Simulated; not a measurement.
# FeTi2N4, r2SCAN: a self-consistent calculation at fixed positions

Program: an electronic-structure code (development build), plane waves with its own PAW datasets. The cell is a known structure type with other elements put in, at an estimated volume. It was generated, and needn't be a real material.

## Input

Lengths are in Å, energies in eV and positions fractional. Keys for the starting density, mixing and convergence are left out.

```yaml
crystal:
  lattice:
    - [0.0, 2.856562, 0.0]
    - [4.947662, 0.0, 0.0]
    - [-2.465163, 1.428281, -4.965108]
  atoms:
    - { symbol: Fe, position: [0.0, 0.0, 0.0] }
    - { symbol: Ti, position: [0.25, 0.75, 0.5] }
    - { symbol: Ti, position: [0.75, 0.25, 0.5] }
    - { symbol: "N", position: [0.375, 0.95833, 0.25] }
    - { symbol: "N", position: [0.625, 0.04167, 0.75] }
    - { symbol: "N", position: [0.875, 0.45833, 0.25] }
    - { symbol: "N", position: [0.125, 0.54167, 0.75] }
kpoints:
  mp_grid: { grid: [7, 4, 4], shift: [0.0, 0.5, 0.5] }
magnetization:
  spin_polarized: false
scf:
  occupations: { method: fermi_dirac, width: 0.0216 }
  lower_state_search: "off"
hamiltonian:
  pseudopotentials: { kind: paw }
  xc: r2scan
basis:
  ecutwfc: 500
```

## Result

- Free energy: -11037.4490 eV per cell, -1576.7784 eV per atom (its zero depends on the PAW datasets)
- Energy extrapolated to zero smearing: -11037.4430 eV per cell
- Valence electrons: 60
- k-points at the start of the run: 56
- Spin: not polarised

Electrons near each atom are the smooth valence density's integral over a sphere (radii in Å: Fe 1.40, Ti 1.40, N 1.02). The spheres may overlap, only waves up to 11 Å⁻¹ are summed, and the values aren't ionic charges.

| Atom | Electrons |
|---|---|
| Fe 1 | 16.23 |
| Ti 2 | 11.88 |
| Ti 3 | 11.88 |
| N 4 | 4.94 |
| N 5 | 4.94 |
| N 6 | 4.82 |
| N 7 | 4.82 |

Long-wave Fourier components of the smooth valence density, as its integral over the cell times exp(-iG·r), in electrons:

| h k l | d, Å | Re | Im |
|---|---|---|---|
| 0 0 1 | 4.965 | -5.36 | 0.00 |
| 0 1 0 | 4.431 | 13.2 | 0.00 |
| 0 1 -1 | 4.425 | 13.3 | 0.00 |
| 0 1 1 | 2.753 | 10.7 | 0.00 |
| 0 1 -2 | 2.749 | 10.6 | 0.00 |
| 1 0 0 | 2.745 | 10.7 | 0.00 |
| 1 0 1 | 2.745 | 10.7 | 0.00 |
| 0 0 2 | 2.483 | 10.9 | 0.00 |
| 1 1 0 | 2.474 | 16.7 | 0.00 |
| 1 -1 1 | 2.474 | 16.7 | 0.00 |
| 0 2 -1 | 2.474 | 16.6 | 0.00 |
| 0 2 0 | 2.216 | 6.74 | 0.00 |
| 1 1 1 | 2.215 | -10.0 | 0.00 |
| 1 -1 0 | 2.215 | -10.0 | 0.00 |

This state isn't known to be the ground state.
